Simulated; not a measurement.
# Cu2TaO3, r2SCAN: a self-consistent calculation at fixed positions

Program: an electronic-structure code (development build), plane waves with its own PAW datasets. The cell is a known structure type with other elements put in, at an estimated volume. It was generated, and needn't be a real material.

## Input

Lengths are in Å, energies in eV and positions fractional. Keys for the starting density, mixing and convergence are left out.

```yaml
crystal:
  lattice:
    - [2.68374519, 4.6483819, 0.0]
    - [-2.68374519, 4.6483819, 0.0]
    - [0.0, 0.0, 3.60926143]
  atoms:
    - { symbol: Cu, position: [0.3333, 0.3334, 0.5] }
    - { symbol: Cu, position: [0.6666, 0.6667, 0.5] }
    - { symbol: Ta, position: [0.0, 0.0, 0.0] }
    - { symbol: O, position: [0.5, 0.5, 0.0] }
    - { symbol: O, position: [0.5, 0.0, 0.0] }
    - { symbol: O, position: [0.0, 0.5, 0.0] }
kpoints:
  mp_grid: { grid: [4, 4, 5], shift: [0.0, 0.0, 0.0] }
magnetization:
  spin_polarized: false
scf:
  occupations: { method: fermi_dirac }
  lower_state_search: "off"
hamiltonian:
  pseudopotentials: { kind: paw }
  xc: r2scan
basis:
  ecutwfc: 500
```

## Result

- Free energy: -24902.9430 eV per cell, -4150.4905 eV per atom (its zero depends on the PAW datasets)
- Energy extrapolated to zero smearing: -24902.8470 eV per cell
- Valence electrons: 69
- k-points at the start of the run: 21
- Spin: not polarised

Electrons near each atom are the smooth valence density's integral over a sphere (radii in Å: Cu 1.40, Ta 1.40, O 0.95). The spheres may overlap, only waves up to 11 Å⁻¹ are summed, and the values aren't ionic charges.

| Atom | Electrons |
|---|---|
| Cu 1 | 18.04 |
| Cu 2 | 18.04 |
| Ta 3 | 10.32 |
| O 4 | 5.42 |
| O 5 | 5.42 |
| O 6 | 5.42 |

Long-wave Fourier components of the smooth valence density, as its integral over the cell times exp(-iG·r), in electrons:

| h k l | d, Å | Re | Im |
|---|---|---|---|
| 0 1 0 | 4.648 | -12.9 | 0.01 |
| 1 0 0 | 4.648 | -12.9 | -0.01 |
| 1 1 0 | 4.648 | -12.9 | 0.00 |
| 0 0 1 | 3.609 | -8.90 | 0.00 |
| 0 1 1 | 2.851 | 15.7 | 0.00 |
| 0 1 -1 | 2.851 | 15.7 | 0.00 |
| 1 0 1 | 2.851 | 15.7 | 0.00 |
| 1 0 -1 | 2.851 | 15.7 | 0.00 |
| 1 1 1 | 2.851 | 15.7 | 0.00 |
| 1 1 -1 | 2.851 | 15.7 | 0.00 |
| 1 -1 0 | 2.684 | 29.2 | 0.02 |
| 1 2 0 | 2.684 | 29.2 | -0.01 |
| 2 1 0 | 2.684 | 29.2 | 0.01 |
| 0 2 0 | 2.324 | 2.64 | 0.01 |

This state isn't known to be the ground state.
